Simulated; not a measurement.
# Yb2S4Rb2, PBE: a self-consistent calculation at fixed positions

Program: an electronic-structure code (development build), plane waves with its own PAW datasets. The cell is a known structure type with other elements put in, at an estimated volume. It was generated, and needn't be a real material.

## Input

Lengths are in Å, energies in eV and positions fractional. Keys for the starting density, mixing and convergence are left out.

```yaml
crystal:
  lattice:
    - [0.0, 4.82294569, 7.60002798]
    - [-2.08839856, 3.61721205, 0.0]
    - [4.17679713, 2.41147842, -7.60002798]
  atoms:
    - { symbol: Yb, position: [0.0, 0.0, 0.5], spin: 1.0 }
    - { symbol: Yb, position: [0.5, 0.0, 0.0], spin: 1.0 }
    - { symbol: S, position: [0.4654, 0.5346, 0.7673], spin: 0.0 }
    - { symbol: S, position: [0.9654, 0.5346, 0.2673], spin: 0.0 }
    - { symbol: S, position: [0.0346, 0.4654, 0.7327], spin: 0.0 }
    - { symbol: S, position: [0.5346, 0.4654, 0.2327], spin: 0.0 }
    - { symbol: Rb, position: [0.0, 0.0, 0.0], spin: 0.0 }
    - { symbol: Rb, position: [0.5, 0.0, 0.5], spin: 0.0 }
kpoints:
  mp_grid: { grid: [3, 5, 3], shift: [0.5, 0.5, 0.0] }
magnetization:
  spin_polarized: true
scf:
  occupations: { method: fermi_dirac }
hamiltonian:
  pseudopotentials: { kind: paw }
  xc: pbe
basis:
  ecutwfc: 420
```

## Result

- Free energy: -37745.5402 eV per cell, -4718.1925 eV per atom (its zero depends on the PAW datasets)
- Energy extrapolated to zero smearing: -37745.3410 eV per cell
- Valence electrons: 90
- k-points at the start of the run: 23
- Spin: collinear
- Total spin moment of the cell: about 1.3 μB

Electrons near each atom are the smooth valence density's integral over a sphere (radii in Å: Yb 1.40, S 1.32, Rb 1.40). The spheres may overlap, only waves up to 11 Å⁻¹ are summed, and the values aren't ionic charges. The spin moments are the program's own, from other spheres that don't overlap.

| Atom | Electrons | Spin moment, μB |
|---|---|---|
| Yb 1 | 21.87 | 0.47 |
| Yb 2 | 21.87 | 0.47 |
| S 3 | 5.29 | 0.07 |
| S 4 | 5.29 | 0.07 |
| S 5 | 5.29 | 0.07 |
| S 6 | 5.29 | 0.07 |
| Rb 7 | 7.48 | 0.00 |
| Rb 8 | 7.48 | 0.00 |

Long-wave Fourier components of the smooth valence density, as the integral over the cell of the density times exp(-iG·r), in electrons:

| h k l | d, Å | Re | Im |
|---|---|---|---|
| 1 0 -1 | 7.600 | -35.9 | 0.00 |
| 2 0 -2 | 3.800 | 35.6 | 0.00 |
| 1 1 1 | 3.572 | -24.1 | 0.00 |
| 1 1 -1 | 3.572 | -24.1 | 0.00 |
| 1 0 1 | 3.572 | -24.1 | 0.00 |
| 0 0 2 | 3.448 | 32.1 | 0.00 |
| 2 1 0 | 3.448 | 32.1 | 0.00 |
| 0 1 0 | 3.448 | 32.1 | 0.00 |
| 0 1 2 | 3.054 | 51.7 | 0.00 |
| 2 1 -2 | 3.054 | 51.6 | 0.00 |
| 2 0 0 | 3.054 | 51.6 | 0.00 |
| 1 0 -3 | 2.834 | -18.9 | 0.00 |
| 3 1 -1 | 2.834 | -18.9 | 0.00 |
| 1 -1 -1 | 2.834 | -18.9 | 0.00 |

This state isn't known to be the ground state.
